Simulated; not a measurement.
# PbTiO3, r2SCAN: a self-consistent calculation at fixed positions

Program: an electronic-structure code (development build), plane waves with its own PAW datasets. The cell matches entry 9011190 of the Crystallography Open Database, at 1.005 times its volume per atom.

## Input

Lengths are in Å, energies in eV and positions fractional. Keys for the starting density, mixing and convergence are left out.

```yaml
crystal:
  lattice:
    - [3.90179345, 0.0, 0.0]
    - [0.0, 3.90179345, 0.0]
    - [0.0, 0.0, 4.17827484]
  atoms:
    - { symbol: Pb, position: [0.0, 0.0, 0.0] }
    - { symbol: Ti, position: [0.5, 0.5, 0.54] }
    - { symbol: O, position: [0.5, 0.5, 0.118] }
    - { symbol: O, position: [0.5, 0.0, 0.621] }
    - { symbol: O, position: [0.0, 0.5, 0.621] }
kpoints:
  mp_grid: { grid: [5, 5, 4], shift: [0.0, 0.0, 0.0] }
magnetization:
  spin_polarized: false
scf:
  occupations: { method: gaussian, width: 0.0961 }
  lower_state_search: "off"
hamiltonian:
  pseudopotentials: { kind: paw }
  xc: r2scan
basis:
  ecutwfc: 500
```

## Result

- Free energy: -16135.8910 eV per cell, -3227.1782 eV per atom (its zero depends on the PAW datasets)
- Energy extrapolated to zero smearing: -16135.8910 eV per cell
- Valence electrons: 44
- k-points at the start of the run: 18
- Spin: not polarised

Electrons near each atom are the smooth valence density's integral over a sphere (radii in Å: Pb 1.40, Ti 1.40, O 0.95). The spheres may overlap, only waves up to 11 Å⁻¹ are summed, and the values aren't ionic charges.

| Atom | Electrons |
|---|---|
| Pb 1 | 11.83 |
| Ti 2 | 11.99 |
| O 3 | 5.73 |
| O 4 | 5.75 |
| O 5 | 5.75 |

Long-wave Fourier components of the smooth valence density, as its integral over the cell times exp(-iG·r), in electrons:

| h k l | d, Å | Re | Im |
|---|---|---|---|
| 0 0 1 | 4.178 | -2.58 | 5.80 |
| 0 1 0 | 3.902 | -4.32 | 0.00 |
| 1 0 0 | 3.902 | -4.32 | 0.00 |
| 0 1 1 | 2.852 | 10.5 | 1.23 |
| 0 1 -1 | 2.852 | 10.5 | -1.23 |
| 1 0 1 | 2.852 | 10.5 | 1.23 |
| 1 0 -1 | 2.852 | 10.5 | -1.23 |
| 1 1 0 | 2.759 | 9.19 | 0.00 |
| 1 -1 0 | 2.759 | 9.19 | 0.00 |
| 1 1 1 | 2.302 | 7.89 | -6.12 |
| 1 1 -1 | 2.302 | 7.89 | 6.12 |
| 1 -1 1 | 2.302 | 7.89 | -6.12 |
| 1 -1 -1 | 2.302 | 7.89 | 6.12 |
| 0 0 2 | 2.089 | 9.61 | -12.2 |

This state isn't known to be the ground state.
